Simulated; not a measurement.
# Pb2Pd2O4, r2SCAN with spin-orbit coupling: a self-consistent calculation at fixed positions

Program: an electronic-structure code (development build), plane waves with its own PAW datasets. The cell is strained, with displaced atoms. It was generated, and needn't be a real material.

## Input

Lengths are in Å, energies in eV and positions fractional. Keys for the starting density, mixing and convergence are left out.

```yaml
crystal:
  lattice:
    - [0.02882, 0.036936, 4.687581]
    - [4.586225, -2.677818, 2.351393]
    - [4.571609, 2.702413, -2.292888]
  atoms:
    - { symbol: Pb, position: [0.07224, 0.693166, 0.338646] }
    - { symbol: Pb, position: [0.970794, 0.202487, 0.733232] }
    - { symbol: Pd, position: [0.562463, 0.972988, 0.534596], spin: 1, spin_axis: [0.79033, 0.46718, -0.39639] }
    - { symbol: Pd, position: [0.539159, 0.491368, 0.015848], spin: 1, spin_axis: [0.79033, 0.46718, -0.39639] }
    - { symbol: O, position: [0.976748, 0.416123, 0.312061] }
    - { symbol: O, position: [0.478745, 0.16807, 0.100132] }
    - { symbol: O, position: [0.94882, 0.676322, 0.571069] }
    - { symbol: O, position: [0.502809, 0.855082, 0.805037] }
kpoints:
  mp_grid: { grid: [5, 4, 4], shift: [0.5, 0.5, 0.5] }
magnetization:
  noncollinear: true
  spin_orbit: true
scf:
  occupations: { method: gaussian, width: 0.1563 }
hamiltonian:
  pseudopotentials: { kind: paw_fr }
  xc: r2scan
basis:
  ecutwfc: 500
```

## Result

- Free energy: -39994.3417 eV per cell, -4999.2927 eV per atom (its zero depends on the PAW datasets)
- Energy extrapolated to zero smearing: -39994.3415 eV per cell
- Valence electrons: 88
- k-points at the start of the run: 80
- Spin: spinor wavefunctions, with every site's spin moment under 0.01 μB

Electrons near each atom are the smooth valence density's integral over a sphere (radii in Å: Pb 1.40, Pd 1.40, O 0.95). The spheres may overlap, only waves up to 11 Å⁻¹ are summed, and the values aren't ionic charges.

| Atom | Electrons |
|---|---|
| Pb 1 | 13.39 |
| Pb 2 | 11.97 |
| Pd 3 | 18.21 |
| Pd 4 | 17.61 |
| O 5 | 5.88 |
| O 6 | 5.63 |
| O 7 | 6.14 |
| O 8 | 5.85 |

Long-wave Fourier components of the smooth valence density, as the integral over the cell of the density times exp(-iG·r), in electrons:

| h k l | d, Å | Re | Im |
|---|---|---|---|
| 0 0 1 | 4.673 | -6.91 | 2.34 |
| 0 1 0 | 4.652 | -1.87 | 3.17 |
| 0 1 1 | 4.579 | -13.8 | 2.48 |
| 1 1 0 | 4.193 | -8.34 | 2.10 |
| 1 0 -1 | 4.151 | -11.8 | 1.74 |
| 1 0 0 | 3.572 | -8.48 | 7.57 |
| 1 1 -1 | 3.517 | 9.51 | -9.12 |
| 1 1 1 | 2.834 | 34.3 | -7.56 |
| 1 -1 -1 | 2.799 | 36.6 | -9.88 |
| 1 2 0 | 2.797 | -30.5 | -4.65 |
| 1 0 -2 | 2.781 | -32.6 | -4.69 |
| 0 1 -1 | 2.708 | -16.8 | -20.5 |
| 0 1 2 | 2.665 | -9.07 | -1.53 |
| 0 2 1 | 2.653 | 1.59 | -2.15 |

This state isn't known to be the ground state.
